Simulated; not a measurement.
# Bi2Zr2, a composed functional: a self-consistent calculation at fixed positions

Program: an electronic-structure code (development build), plane waves with its own PAW datasets. The cell is a known structure type with other elements put in, at an estimated volume. It was generated, and needn't be a real material.

## Input

Lengths are in Å, energies in eV and positions fractional. Keys for the starting density, mixing and convergence are left out.

```yaml
crystal:
  lattice:
    - [1.991713, 3.449745, 0.0]
    - [-1.991713, 3.449745, 0.0]
    - [0.0, 0.0, 6.729194]
  atoms:
    - { symbol: Bi, position: [0.3333, 0.3334, 0.25] }
    - { symbol: Bi, position: [0.6666, 0.6667, 0.75] }
    - { symbol: Zr, position: [0.0, 0.0, 0.0] }
    - { symbol: Zr, position: [0.0, 0.0, 0.5] }
kpoints:
  mp_grid: { grid: [5, 5, 3], shift: [0.0, 0.0, 0.0] }
magnetization:
  spin_polarized: false
scf:
  occupations: { method: fermi_dirac }
  lower_state_search: "off"
hamiltonian:
  pseudopotentials: { kind: paw }
  xc: { exchange: { pbe: 0.51, slater: 0.49 }, correlation: pbe }
basis:
  ecutwfc: 420
```

## Result

- Free energy: -32613.2981 eV per cell, -8153.3245 eV per atom (its zero depends on the PAW datasets)
- Energy extrapolated to zero smearing: -32613.2511 eV per cell
- Valence electrons: 54
- k-points at the start of the run: 18
- Spin: not polarised

Electrons near each atom are the smooth valence density's integral over a sphere (radii in Å: Bi 1.40, Zr 1.40). The spheres may overlap, only waves up to 11 Å⁻¹ are summed, and the values aren't ionic charges.

| Atom | Electrons |
|---|---|
| Bi 1 | 13.26 |
| Bi 2 | 13.26 |
| Zr 3 | 10.20 |
| Zr 4 | 10.20 |

Long-wave Fourier components of the smooth valence density, as its integral over the cell times exp(-iG·r), in electrons:

| h k l | d, Å | Re | Im |
|---|---|---|---|
| 0 1 0 | 3.450 | 4.68 | 0.00 |
| 1 0 0 | 3.450 | 4.68 | 0.00 |
| 1 1 0 | 3.450 | 4.69 | 0.00 |
| 0 0 2 | 3.365 | -4.55 | 0.00 |
| 0 1 1 | 3.070 | -14.0 | 0.00 |
| 0 1 -1 | 3.070 | 14.0 | 0.00 |
| 1 0 1 | 3.070 | -14.0 | 0.00 |
| 1 0 -1 | 3.070 | 14.0 | 0.00 |
| 1 1 1 | 3.070 | 14.0 | 0.00 |
| 1 1 -1 | 3.070 | -14.0 | 0.00 |
| 0 1 2 | 2.409 | 14.6 | 0.00 |
| 0 1 -2 | 2.409 | 14.6 | 0.00 |
| 1 0 2 | 2.409 | 14.6 | 0.00 |
| 1 0 -2 | 2.409 | 14.6 | 0.00 |

This state isn't known to be the ground state.
